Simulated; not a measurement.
# KZnS3, a composed functional: a self-consistent calculation at fixed positions

Program: an electronic-structure code (development build), plane waves with its own PAW datasets. The cell is a known structure type with other elements put in, then strained and with its atoms displaced. It was generated, and needn't be a real material.

## Input

Lengths are in Å, energies in eV and positions fractional. Keys for the starting density, mixing and convergence are left out.

```yaml
crystal:
  lattice:
    - [4.655835, 0.024183, -0.022139]
    - [0.024183, 4.565459, -0.021205]
    - [-0.022139, -0.021205, 4.590097]
  atoms:
    - { symbol: K, position: [0.020717, 0.002156, 0.011918] }
    - { symbol: Zn, position: [0.532449, 0.590189, 0.4429] }
    - { symbol: S, position: [0.490721, 0.507271, 0.981678] }
    - { symbol: S, position: [0.000561, 0.492544, 0.454538] }
    - { symbol: S, position: [0.441225, 0.025215, 0.484179] }
kpoints:
  mp_grid: { grid: [2, 2, 2], shift: [0, 0, 0] }
magnetization:
  spin_polarized: false
scf:
  occupations: { method: fermi_dirac }
hamiltonian:
  pseudopotentials: { kind: paw }
  xc:
    exchange: pbe
    correlation: pbe
    exx: { coeff: 0.369, omega: 0.234 }
basis:
  ecutwfc: 420
```

## Result

The hybrid ran on the mesh above. Its free energy and density were then corrected to a 4×4×4 mesh, by adding the change that a PBE run showed between the two meshes.

- Free energy: -7565.0709 eV per cell, -1513.0142 eV per atom (its zero depends on the PAW datasets)
- Valence electrons: 39
- k-points at the start of the run: 8
- Spin: not polarised

Electrons near each atom are the smooth valence density's integral over a sphere (radii in Å: K 1.40, Zn 1.40, S 1.32). The spheres may overlap, only waves up to 11 Å⁻¹ are summed, and the values aren't ionic charges.

| Atom | Electrons |
|---|---|
| K 1 | 7.89 |
| Zn 2 | 12.02 |
| S 3 | 5.24 |
| S 4 | 5.20 |
| S 5 | 5.33 |

Long-wave Fourier components of the smooth valence density, as its integral over the cell times exp(-iG·r), in electrons:

| h k l | d, Å | Re | Im |
|---|---|---|---|
| 1 0 0 | 4.655 | -7.05 | -0.64 |
| 0 0 1 | 4.590 | -6.64 | -5.14 |
| 0 1 0 | 4.565 | -5.92 | 4.62 |
| 1 0 -1 | 3.284 | 9.86 | -3.23 |
| 1 1 0 | 3.277 | 8.71 | -7.68 |
| 1 0 1 | 3.253 | 10.8 | 0.22 |
| 0 1 -1 | 3.252 | 7.66 | -6.17 |
| 1 -1 0 | 3.243 | 10.9 | 1.45 |
| 0 1 1 | 3.222 | 10.7 | -1.40 |
| 1 1 -1 | 2.684 | 7.28 | 6.42 |
| 1 1 1 | 2.650 | 2.94 | 3.72 |
| 1 -1 -1 | 2.648 | 2.33 | -0.06 |
| 1 -1 1 | 2.648 | 4.07 | -3.96 |
| 2 0 0 | 2.328 | 14.1 | -2.76 |

This state isn't known to be the ground state.
